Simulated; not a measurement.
# CsBr2, PBE: a self-consistent calculation at fixed positions

Program: an electronic-structure code (development build), plane waves with its own PAW datasets. The cell is a crystal's, with a point defect. It was generated, and needn't be a real material.

## Input

Lengths are in Å, energies in eV and positions fractional. Keys for the starting density, mixing and convergence are left out.

```yaml
crystal:
  lattice:
    - [8.439662, -0.063868, 0.011416]
    - [-0.031934, 4.196952, -0.117402]
    - [0.005708, -0.117402, 4.1899]
  atoms:
    - { symbol: Cs, position: [0.496455, 0.98108, 0.019603] }
    - { symbol: Br, position: [0.245875, 0.454889, 0.550934] }
    - { symbol: Br, position: [0.722632, 0.464809, 0.482328] }
kpoints:
  mp_grid: { grid: [2, 4, 4], shift: [0.5, 0.5, 0.0] }
magnetization:
  spin_polarized: false
scf:
  occupations: { method: fermi_dirac }
  lower_state_search: "off"
hamiltonian:
  pseudopotentials: { kind: paw }
  xc: pbe
basis:
  ecutwfc: 420
```

## Result

- Free energy: -11239.5890 eV per cell, -3746.5297 eV per atom (its zero depends on the PAW datasets)
- Energy extrapolated to zero smearing: -11239.4689 eV per cell
- Valence electrons: 23
- k-points at the start of the run: 16
- Spin: not polarised

Electrons near each atom are the smooth valence density's integral over a sphere (radii in Å: Cs 1.40, Br 1.40). The spheres may overlap, only waves up to 11 Å⁻¹ are summed, and the values aren't ionic charges.

| Atom | Electrons |
|---|---|
| Cs 1 | 6.70 |
| Br 2 | 5.89 |
| Br 3 | 5.93 |

Long-wave Fourier components of the smooth valence density, as its integral over the cell times exp(-iG·r), in electrons:

| h k l | d, Å | Re | Im |
|---|---|---|---|
| 1 0 0 | 8.439 | -8.44 | -0.25 |
| 2 0 0 | 4.220 | -3.73 | -1.53 |
| 0 1 0 | 4.192 | -3.77 | -1.65 |
| 0 0 1 | 4.185 | -3.81 | 0.31 |
| 1 -1 0 | 3.777 | -3.45 | 0.27 |
| 1 0 1 | 3.752 | -1.96 | 0.40 |
| 1 0 -1 | 3.746 | -5.31 | -0.85 |
| 1 1 0 | 3.732 | -3.86 | -0.48 |
| 0 1 -1 | 3.048 | 8.28 | 2.71 |
| 2 -1 0 | 2.996 | 8.51 | -0.52 |
| 2 0 1 | 2.974 | 8.09 | 0.26 |
| 2 0 -1 | 2.968 | 8.20 | 2.14 |
| 2 1 0 | 2.952 | 7.76 | 2.85 |
| 0 1 1 | 2.882 | 7.80 | 0.75 |

This state isn't known to be the ground state.
